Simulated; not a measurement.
# Ru5Nd, a composed functional: a self-consistent calculation at fixed positions

Program: an electronic-structure code (development build), plane waves with its own PAW datasets. The cell is a known structure type with other elements put in, at an estimated volume. It was generated, and needn't be a real material.

## Input

Lengths are in Å, energies in eV and positions fractional. Keys for the starting density, mixing and convergence are left out.

```yaml
crystal:
  lattice:
    - [5.14918314, 0.0, 0.0]
    - [-2.57459157, 4.4593265, 0.0]
    - [0.0, 0.0, 4.20506019]
  atoms:
    - { symbol: Ru, position: [0.3333, 0.6667, 0.0] }
    - { symbol: Ru, position: [0.6666, 0.3333, 0.0] }
    - { symbol: Nd, position: [0.0, 0.0, 0.0] }
    - { symbol: Ru, position: [0.5, 0.0, 0.5] }
    - { symbol: Ru, position: [0.5, 0.5, 0.5] }
    - { symbol: Ru, position: [0.0, 0.5, 0.5] }
kpoints:
  mp_grid: { grid: [4, 4, 4], shift: [0.0, 0.0, 0.0] }
magnetization:
  spin_polarized: false
scf:
  occupations: { method: fermi_dirac }
  lower_state_search: "off"
hamiltonian:
  pseudopotentials: { kind: paw }
  xc:
    exchange: { pbe: { weight: 1.0, kappa: 1.022, mu: 0.2183 } }
    correlation: pbe
basis:
  ecutwfc: 420
```

## Result

- Free energy: -36736.1024 eV per cell, -6122.6837 eV per atom (its zero depends on the PAW datasets)
- Energy extrapolated to zero smearing: -36735.8002 eV per cell
- Valence electrons: 94
- k-points at the start of the run: 21
- Spin: not polarised

Electrons near each atom are the smooth valence density's integral over a sphere (radii in Å: Ru 1.40, Nd 1.40). The spheres may overlap, only waves up to 11 Å⁻¹ are summed, and the values aren't ionic charges.

| Atom | Electrons |
|---|---|
| Ru 1 | 15.46 |
| Ru 2 | 15.46 |
| Nd 3 | 11.65 |
| Ru 4 | 15.51 |
| Ru 5 | 15.51 |
| Ru 6 | 15.51 |

Long-wave Fourier components of the smooth valence density, as its integral over the cell times exp(-iG·r), in electrons:

| h k l | d, Å | Re | Im |
|---|---|---|---|
| 0 1 0 | 4.459 | -15.5 | 0.00 |
| 1 0 0 | 4.459 | -15.5 | 0.00 |
| 1 -1 0 | 4.459 | -15.5 | 0.00 |
| 0 0 1 | 4.205 | -2.99 | 0.00 |
| 0 1 1 | 3.059 | 6.65 | 0.00 |
| 0 1 -1 | 3.059 | 6.65 | 0.00 |
| 1 0 1 | 3.059 | 6.64 | 0.00 |
| 1 0 -1 | 3.059 | 6.64 | 0.00 |
| 1 -1 1 | 3.059 | 6.64 | 0.00 |
| 1 -1 -1 | 3.059 | 6.64 | 0.00 |
| 1 1 0 | 2.575 | 13.3 | 0.01 |
| 1 -2 0 | 2.575 | 13.3 | 0.01 |
| 2 -1 0 | 2.575 | 13.3 | 0.01 |
| 0 2 0 | 2.230 | 17.6 | 0.00 |

This state isn't known to be the ground state.
